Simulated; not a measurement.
# Tm2TaO6, a composed functional: a self-consistent calculation at fixed positions

Program: an electronic-structure code (development build), plane waves with its own PAW datasets. The cell is a crystal's, with a point defect. It was generated, and needn't be a real material.

## Input

Lengths are in Å, energies in eV and positions fractional. Keys for the starting density, mixing and convergence are left out.

```yaml
crystal:
  lattice:
    - [2.692267, 4.676676, -0.096615]
    - [-2.831092, 4.756827, -0.124822]
    - [0.071419, -3.258465, 5.087637]
  atoms:
    - { symbol: Tm, position: [0.271597, 0.283381, 0.870746] }
    - { symbol: Tm, position: [0.800511, 0.762247, 0.341403] }
    - { symbol: Ta, position: [0.51739, 0.472231, 0.490538] }
    - { symbol: O, position: [0.110704, 0.361238, 0.198518] }
    - { symbol: O, position: [0.720254, 0.08496, 0.15948] }
    - { symbol: O, position: [0.392053, 0.711856, 0.21483] }
    - { symbol: O, position: [0.218484, 0.868198, 0.738654] }
    - { symbol: O, position: [0.869349, 0.586087, 0.681252] }
    - { symbol: O, position: [0.609607, 0.239258, 0.687353] }
kpoints:
  mp_grid: { grid: [4, 4, 4], shift: [0.0, 0.0, 0.5] }
magnetization:
  spin_polarized: false
scf:
  occupations: { method: methfessel_paxton, width: 0.0483 }
  lower_state_search: "off"
hamiltonian:
  pseudopotentials: { kind: paw }
  xc: { exchange: { pbe: 0.9, slater: 0.1 }, correlation: lyp }
basis:
  ecutwfc: 420
```

## Result

- Free energy: -39030.7598 eV per cell, -4336.7511 eV per atom (its zero depends on the PAW datasets)
- Energy extrapolated to zero smearing: -39030.7614 eV per cell
- Valence electrons: 95
- k-points at the start of the run: 32
- Spin: not polarised

Electrons near each atom are the smooth valence density's integral over a sphere (radii in Å: Tm 1.40, Ta 1.40, O 0.95). The spheres may overlap, only waves up to 11 Å⁻¹ are summed, and the values aren't ionic charges.

| Atom | Electrons |
|---|---|
| Tm 1 | 20.94 |
| Tm 2 | 21.06 |
| Ta 3 | 11.43 |
| O 4 | 5.63 |
| O 5 | 5.52 |
| O 6 | 5.60 |
| O 7 | 5.55 |
| O 8 | 5.71 |
| O 9 | 5.67 |

Long-wave Fourier components of the smooth valence density, as its integral over the cell times exp(-iG·r), in electrons:

| h k l | d, Å | Re | Im |
|---|---|---|---|
| 0 0 1 | 5.010 | -5.54 | -2.51 |
| 1 1 -1 | 4.556 | -12.6 | -2.61 |
| 0 1 0 | 4.553 | -12.0 | -1.48 |
| 1 0 0 | 4.471 | -6.01 | 0.74 |
| 0 1 -1 | 4.120 | -17.8 | -18.6 |
| 1 0 -1 | 4.015 | -20.4 | -19.5 |
| 1 1 0 | 3.912 | -21.7 | 14.3 |
| 1 1 -2 | 3.006 | 17.3 | 26.1 |
| 0 1 1 | 2.920 | 27.2 | -21.1 |
| 1 0 1 | 2.914 | 22.4 | -24.4 |
| 1 2 -1 | 2.765 | 23.2 | 5.57 |
| 1 -1 0 | 2.761 | 24.1 | -3.52 |
| 2 1 -1 | 2.697 | 21.8 | 0.57 |
| 0 1 -2 | 2.588 | -2.78 | -6.04 |

This state isn't known to be the ground state.
